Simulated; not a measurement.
# Ge3Pd3Ni3, PBEsol: a self-consistent calculation at fixed positions

Program: an electronic-structure code (development build), plane waves with its own PAW datasets. The cell is a known structure type with other elements put in, at an estimated volume. It was generated, and needn't be a real material.

## Input

Lengths are in Å, energies in eV and positions fractional. Keys for the starting density, mixing and convergence are left out.

```yaml
crystal:
  lattice:
    - [3.230853, 5.595998, 0.0]
    - [-3.230853, 5.595998, 0.0]
    - [0.0, 0.0, 3.481476]
  atoms:
    - { symbol: Ge, position: [0.3333, 0.3334, 0.0] }
    - { symbol: Ge, position: [0.6667, 0.6666, 0.0] }
    - { symbol: Ge, position: [0.0, 0.0, 0.5] }
    - { symbol: Pd, position: [0.2589, 0.7411, 0.0] }
    - { symbol: Pd, position: [0.7411, 0.0, 0.0] }
    - { symbol: Pd, position: [0.0, 0.2589, 0.0] }
    - { symbol: Ni, position: [0.5914, 0.4086, 0.5] }
    - { symbol: Ni, position: [0.4086, 0.0, 0.5] }
    - { symbol: Ni, position: [0.0, 0.5914, 0.5] }
kpoints:
  mp_grid: { grid: [3, 3, 5], shift: [0.0, 0.0, 0.0] }
magnetization:
  spin_polarized: false
scf:
  occupations: { method: fermi_dirac }
  lower_state_search: "off"
hamiltonian:
  pseudopotentials: { kind: paw }
  xc: pbesol
basis:
  ecutwfc: 420
```

## Result

- Free energy: -50898.1893 eV per cell, -5655.3544 eV per atom (its zero depends on the PAW datasets)
- Energy extrapolated to zero smearing: -50898.1272 eV per cell
- Valence electrons: 150
- k-points at the start of the run: 12
- Spin: not polarised

Electrons near each atom are the smooth valence density's integral over a sphere (radii in Å: Ge 1.40, Pd 1.40, Ni 1.38). The spheres may overlap, only waves up to 11 Å⁻¹ are summed, and the values aren't ionic charges.

| Atom | Electrons |
|---|---|
| Ge 1 | 13.30 |
| Ge 2 | 13.30 |
| Ge 3 | 13.64 |
| Pd 4 | 17.60 |
| Pd 5 | 17.60 |
| Pd 6 | 17.60 |
| Ni 7 | 17.54 |
| Ni 8 | 17.54 |
| Ni 9 | 17.54 |

Long-wave Fourier components of the smooth valence density, as its integral over the cell times exp(-iG·r), in electrons:

| h k l | d, Å | Re | Im |
|---|---|---|---|
| 0 1 0 | 5.596 | 2.76 | 0.00 |
| 1 0 0 | 5.596 | 2.78 | 0.00 |
| 1 1 0 | 5.596 | 2.78 | 0.00 |
| 0 0 1 | 3.482 | 5.52 | 0.00 |
| 1 2 0 | 3.231 | -1.38 | -2.21 |
| 1 -1 0 | 3.231 | -1.38 | -2.21 |
| 2 1 0 | 3.231 | -1.38 | 2.21 |
| 0 1 1 | 2.956 | 0.26 | 0.00 |
| 0 1 -1 | 2.956 | 0.26 | 0.00 |
| 1 1 1 | 2.956 | 0.27 | 0.00 |
| 1 1 -1 | 2.956 | 0.27 | 0.00 |
| 1 0 1 | 2.956 | 0.27 | 0.00 |
| 1 0 -1 | 2.956 | 0.27 | 0.00 |
| 0 2 0 | 2.798 | 13.1 | 0.00 |

This state isn't known to be the ground state.
